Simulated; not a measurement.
# WOCl4, PBE: a self-consistent calculation at fixed positions

Program: an electronic-structure code (development build), plane waves with its own PAW datasets. The cell matches entry 1537407 of the Crystallography Open Database, at 1.041 times its volume per atom.

## Input

Lengths are in Å, energies in eV and positions fractional. Keys for the starting density, mixing and convergence are left out.

```yaml
crystal:
  lattice:
    - [-4.29709494, 4.29709494, 2.02439791]
    - [4.29709494, -4.29709494, 2.02439791]
    - [4.29709494, 4.29709494, -2.02439791]
  atoms:
    - { symbol: W, position: [0.0, 0.0, 0.0] }
    - { symbol: O, position: [0.545, 0.545, 0.0] }
    - { symbol: Cl, position: [0.3373, 0.1458, 0.3253] }
    - { symbol: Cl, position: [0.1458, 0.8205, 0.8085] }
    - { symbol: Cl, position: [0.8205, 0.012, 0.6747] }
    - { symbol: Cl, position: [0.012, 0.3373, 0.1915] }
kpoints:
  mp_grid: { grid: [5, 5, 3], shift: [0.0, 0.0, 0.0] }
magnetization:
  spin_polarized: false
scf:
  occupations: { method: fermi_dirac, width: 0.0738 }
  lower_state_search: "off"
hamiltonian:
  pseudopotentials: { kind: paw }
  xc: pbe
basis:
  ecutwfc: 420
```

## Result

- Free energy: -15274.8138 eV per cell, -2545.8023 eV per atom (its zero depends on the PAW datasets)
- Energy extrapolated to zero smearing: -15274.8138 eV per cell
- Valence electrons: 48
- k-points at the start of the run: 38
- Spin: not polarised

Electrons near each atom are the smooth valence density's integral over a sphere (radii in Å: W 1.40, O 0.95, Cl 1.28). The spheres may overlap, only waves up to 11 Å⁻¹ are summed, and the values aren't ionic charges.

| Atom | Electrons |
|---|---|
| W 1 | 12.64 |
| O 2 | 5.66 |
| Cl 3 | 6.21 |
| Cl 4 | 6.21 |
| Cl 5 | 6.21 |
| Cl 6 | 6.21 |

Long-wave Fourier components of the smooth valence density, as its integral over the cell times exp(-iG·r), in electrons:

| h k l | d, Å | Re | Im |
|---|---|---|---|
| 0 0 1 | 6.077 | 15.9 | 0.00 |
| 1 -1 0 | 6.077 | 15.9 | 0.00 |
| 1 -1 1 | 4.297 | 11.5 | 0.00 |
| 1 -1 -1 | 4.297 | 11.5 | 0.00 |
| 0 1 0 | 3.663 | 10.5 | -2.19 |
| 0 1 -1 | 3.663 | 10.5 | -2.19 |
| 1 0 0 | 3.663 | 10.5 | -2.19 |
| 1 0 -1 | 3.663 | 10.5 | -2.19 |
| 0 0 2 | 3.038 | 2.15 | 0.00 |
| 2 -2 0 | 3.038 | 2.15 | 0.00 |
| 0 1 1 | 2.788 | -6.83 | 6.24 |
| 0 1 -2 | 2.788 | 1.59 | 1.72 |
| 1 0 1 | 2.788 | 1.59 | 1.72 |
| 1 0 -2 | 2.788 | -6.83 | 6.24 |

This state isn't known to be the ground state.
